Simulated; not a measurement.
# Pd2InDy, r2SCAN: a self-consistent calculation at fixed positions

Program: an electronic-structure code (development build), plane waves with its own PAW datasets. The cell is a slab in vacuum. It was generated, and needn't be a real material.

## Input

Lengths are in Å, energies in eV and positions fractional. Keys for the starting density, mixing and convergence are left out.

```yaml
crystal:
  lattice:
    - [4.770281, 0.0, 0.0]
    - [0.000769, 4.78701, 0.0]
    - [0.0, 0.0, 10.469233]
  atoms:
    - { symbol: Pd, position: [0.630743, 0.865165, 0.242026] }
    - { symbol: Pd, position: [0.096507, 0.357035, 0.235419] }
    - { symbol: In, position: [0.161678, 0.885414, 0.050315] }
    - { symbol: Dy, position: [0.616462, 0.362555, 0.089344] }
kpoints:
  mp_grid: { grid: [4, 4, 1], shift: [0.5, 0.5, 0.0] }
magnetization:
  spin_polarized: false
scf:
  occupations: { method: fermi_dirac }
  lower_state_search: standard
hamiltonian:
  pseudopotentials: { kind: paw }
  xc: r2scan
basis:
  ecutwfc: 500
```

## Result

- Free energy: -30195.9992 eV per cell, -7548.9998 eV per atom (its zero depends on the PAW datasets)
- Energy extrapolated to zero smearing: -30195.8126 eV per cell
- Valence electrons: 69
- k-points at the start of the run: 8
- Spin: not polarised

Electrons near each atom are the smooth valence density's integral over a sphere (radii in Å: Pd 1.40, In 1.40, Dy 1.40). The spheres may overlap, only waves up to 11 Å⁻¹ are summed, and the values aren't ionic charges.

| Atom | Electrons |
|---|---|
| Pd 1 | 17.10 |
| Pd 2 | 17.12 |
| In 3 | 11.37 |
| Dy 4 | 17.83 |

Long-wave Fourier components of the smooth valence density, as the integral over the cell of the density times exp(-iG·r), in electrons:

| h k l | d, Å | Re | Im |
|---|---|---|---|
| 0 0 1 | 10.469 | 30.2 | -48.6 |
| 0 0 2 | 5.235 | -15.0 | -25.8 |
| 0 1 0 | 4.787 | -2.07 | -5.90 |
| 1 0 0 | 4.770 | -4.38 | 4.38 |
| 0 1 1 | 4.354 | -6.58 | -1.77 |
| 0 1 -1 | 4.354 | 2.94 | -6.80 |
| 1 0 1 | 4.341 | 1.15 | 3.16 |
| 1 0 -1 | 4.341 | -9.57 | -1.99 |
| 0 1 2 | 3.533 | -6.53 | 5.38 |
| 0 1 -2 | 3.533 | 7.92 | -4.80 |
| 1 0 2 | 3.526 | 1.31 | 1.60 |
| 1 0 -2 | 3.526 | -6.38 | -9.81 |
| 0 0 3 | 3.490 | -2.47 | 4.50 |
| 1 1 0 | 3.379 | -3.53 | -4.64 |

This state isn't known to be the ground state. Spin polarisation was switched off, and a magnetic state may lie much lower.
